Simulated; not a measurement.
# Nd2S6, PBE: a self-consistent calculation at fixed positions

Program: an electronic-structure code (development build), plane waves with its own PAW datasets. The cell is a known structure type with other elements put in, then strained and with its atoms displaced. It was generated, and needn't be a real material.

## Input

Lengths are in Å, energies in eV and positions fractional. Keys for the starting density, mixing and convergence are left out.

```yaml
crystal:
  lattice:
    - [4.089478, 0.01626, -0.002657]
    - [1.997237, -11.740283, 0.094089]
    - [0.002632, 0.03235, -4.0022]
  atoms:
    - { symbol: Nd, position: [0.864256, 0.336942, 0.793857] }
    - { symbol: Nd, position: [0.150023, 0.664089, 0.226954] }
    - { symbol: S, position: [0.683724, 0.587817, 0.8452] }
    - { symbol: S, position: [0.351202, 0.418723, 0.228396] }
    - { symbol: S, position: [0.388083, 0.116669, 0.732063] }
    - { symbol: S, position: [0.54943, 0.870223, 0.24941] }
    - { symbol: S, position: [0.981498, 0.16079, 0.18447] }
    - { symbol: S, position: [0.081583, 0.847111, 0.78415] }
kpoints:
  mp_grid: { grid: [5, 2, 5], shift: [0.5, 0.0, 0.5] }
magnetization:
  spin_polarized: false
scf:
  occupations: { method: fermi_dirac }
  lower_state_search: "off"
hamiltonian:
  pseudopotentials: { kind: paw }
  xc: pbe
basis:
  ecutwfc: 420
```

## Result

- Free energy: -20078.2639 eV per cell, -2509.7830 eV per atom (its zero depends on the PAW datasets)
- Energy extrapolated to zero smearing: -20077.6822 eV per cell
- Valence electrons: 64
- k-points at the start of the run: 26
- Spin: not polarised

Electrons near each atom are the smooth valence density's integral over a sphere (radii in Å: Nd 1.40, S 1.32). The spheres may overlap, only waves up to 11 Å⁻¹ are summed, and the values aren't ionic charges.

| Atom | Electrons |
|---|---|
| Nd 1 | 11.48 |
| Nd 2 | 11.48 |
| S 3 | 5.34 |
| S 4 | 5.31 |
| S 5 | 4.94 |
| S 6 | 4.92 |
| S 7 | 5.11 |
| S 8 | 5.00 |

Long-wave Fourier components of the smooth valence density, as its integral over the cell times exp(-iG·r), in electrons:

| h k l | d, Å | Re | Im |
|---|---|---|---|
| 0 1 0 | 11.747 | -8.98 | 0.45 |
| 0 2 0 | 5.873 | -9.04 | 0.11 |
| 1 0 0 | 4.034 | 7.66 | -2.73 |
| 1 1 0 | 4.023 | 4.76 | -3.29 |
| 0 0 1 | 4.002 | 8.36 | -0.69 |
| 0 3 0 | 3.916 | 5.31 | -0.24 |
| 0 1 -1 | 3.807 | -13.0 | -1.53 |
| 0 1 1 | 3.769 | 6.70 | 0.72 |
| 1 -1 0 | 3.637 | -9.88 | -0.44 |
| 1 2 0 | 3.613 | -15.9 | -0.50 |
| 0 2 -1 | 3.332 | 5.75 | -0.96 |
| 0 2 1 | 3.283 | -8.13 | -0.16 |
| 1 -2 0 | 3.097 | -1.21 | 1.02 |
| 1 3 0 | 3.073 | 0.97 | 2.01 |

This state isn't known to be the ground state.
